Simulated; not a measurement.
# SnErAu, PBE: a self-consistent calculation at fixed positions

Program: an electronic-structure code (development build), plane waves with its own PAW datasets. The cell is strained, with displaced atoms. It was generated, and needn't be a real material.

## Input

Lengths are in Å, energies in eV and positions fractional. Keys for the starting density, mixing and convergence are left out.

```yaml
crystal:
  lattice:
    - [-0.062476, 3.388622, 3.506645]
    - [3.499977, 0.022128, 3.422041]
    - [3.368501, 3.172544, 0.153603]
  atoms:
    - { symbol: Sn, position: [0.995107, 0.0089, 0.99872] }
    - { symbol: Er, position: [0.485077, 0.489603, 0.516933] }
    - { symbol: Au, position: [0.242566, 0.239066, 0.250848] }
kpoints:
  mp_grid: { grid: [5, 5, 5], shift: [0.5, 0.0, 0.5] }
magnetization:
  spin_polarized: false
scf:
  occupations: { method: fermi_dirac }
  lower_state_search: "off"
hamiltonian:
  pseudopotentials: { kind: paw }
  xc: pbe
basis:
  ecutwfc: 420
```

## Result

- Free energy: -31261.6557 eV per cell, -10420.5519 eV per atom (its zero depends on the PAW datasets)
- Energy extrapolated to zero smearing: -31261.3528 eV per cell
- Valence electrons: 55
- k-points at the start of the run: 63
- Spin: not polarised

Electrons near each atom are the smooth valence density's integral over a sphere (radii in Å: Sn 1.40, Er 1.40, Au 1.40). The spheres may overlap, only waves up to 11 Å⁻¹ are summed, and the values aren't ionic charges.

| Atom | Electrons |
|---|---|
| Sn 1 | 12.28 |
| Er 2 | 20.03 |
| Au 3 | 17.99 |

Long-wave Fourier components of the smooth valence density, as its integral over the cell times exp(-iG·r), in electrons:

| h k l | d, Å | Re | Im |
|---|---|---|---|
| 1 0 0 | 4.036 | -6.18 | -15.7 |
| 1 1 1 | 3.934 | -8.42 | 13.1 |
| 0 1 0 | 3.893 | -5.87 | -15.7 |
| 0 0 1 | 3.697 | -6.74 | -11.9 |
| 0 1 1 | 3.460 | 11.8 | -1.94 |
| 1 1 0 | 3.380 | 11.6 | 0.79 |
| 1 0 1 | 3.259 | 11.4 | -0.38 |
| 1 2 1 | 2.447 | 28.3 | 2.67 |
| 1 -1 0 | 2.445 | 28.5 | 0.72 |
| 2 1 1 | 2.436 | 28.2 | 3.37 |
| 1 0 -1 | 2.390 | 27.6 | 3.04 |
| 1 1 2 | 2.306 | 26.7 | 0.23 |
| 0 1 -1 | 2.266 | 26.0 | 2.23 |
| 1 -1 -1 | 2.107 | -5.12 | 6.51 |

This state isn't known to be the ground state.
